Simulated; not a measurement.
# RuAs4, PBE: a self-consistent calculation at fixed positions

Program: an electronic-structure code (development build), plane waves with its own PAW datasets. The system is an isolated atom, molecule or cluster in a periodic box.

## Input

Lengths are in Å, energies in eV and positions fractional. Keys for the starting density, mixing and convergence are left out.

```yaml
crystal:
  lattice:
    - [12.796692, 0.0, 0.0]
    - [0.0, 12.796692, 0.0]
    - [0.0, 0.0, 12.796692]
  atoms:
    - { symbol: Ru, position: [0.5, 0.5, 0.5] }
    - { symbol: As, position: [0.317037591, 0.467461323, 0.5] }
    - { symbol: As, position: [0.563301891, 0.325280526, 0.5] }
    - { symbol: As, position: [0.56327727, 0.609599475, 0.363430095] }
    - { symbol: As, position: [0.56327727, 0.609599475, 0.636569905] }
kpoints:
  mp_grid: { grid: [1, 1, 1], shift: [0.0, 0.0, 0.0] }
magnetization:
  spin_polarized: false
scf:
  occupations: { method: fermi_dirac }
  lower_state_search: "off"
hamiltonian:
  pseudopotentials: { kind: paw }
  xc: pbe
basis:
  ecutwfc: 420
```

## Result

- Free energy: -25296.7473 eV per cell, -5059.3495 eV per atom (its zero depends on the PAW datasets)
- Energy extrapolated to zero smearing: -25296.5560 eV per cell
- Valence electrons: 76
- k-points at the start of the run: 1
- Spin: not polarised

Electrons near each atom are the smooth valence density's integral over a sphere (radii in Å: Ru 1.40, As 1.40). The spheres may overlap, only waves up to 11 Å⁻¹ are summed, and the values aren't ionic charges.

| Atom | Electrons |
|---|---|
| Ru 1 | 15.17 |
| As 2 | 13.72 |
| As 3 | 13.72 |
| As 4 | 13.71 |
| As 5 | 13.71 |

Long-wave Fourier components of the smooth valence density, as its integral over the cell times exp(-iG·r), in electrons:

| h k l | d, Å | Re | Im |
|---|---|---|---|
| 0 0 1 | 12.797 | -63.8 | 0.00 |
| 0 1 0 | 12.797 | -59.0 | 2.57 |
| 1 0 0 | 12.797 | -61.8 | 3.61 |
| 0 1 1 | 9.049 | 49.8 | 3.70 |
| 0 1 -1 | 9.049 | 49.8 | 3.70 |
| 1 0 1 | 9.049 | 51.0 | 0.27 |
| 1 0 -1 | 9.049 | 51.0 | 0.27 |
| 1 1 0 | 9.049 | 42.2 | -2.10 |
| 1 -1 0 | 9.049 | 51.6 | 5.46 |
| 1 1 1 | 7.388 | -36.6 | -6.37 |
| 1 1 -1 | 7.388 | -36.6 | -6.37 |
| 1 -1 1 | 7.388 | -41.0 | -2.59 |
| 1 -1 -1 | 7.388 | -41.0 | -2.59 |
| 0 0 2 | 6.398 | 37.2 | 0.00 |

This state isn't known to be the ground state.
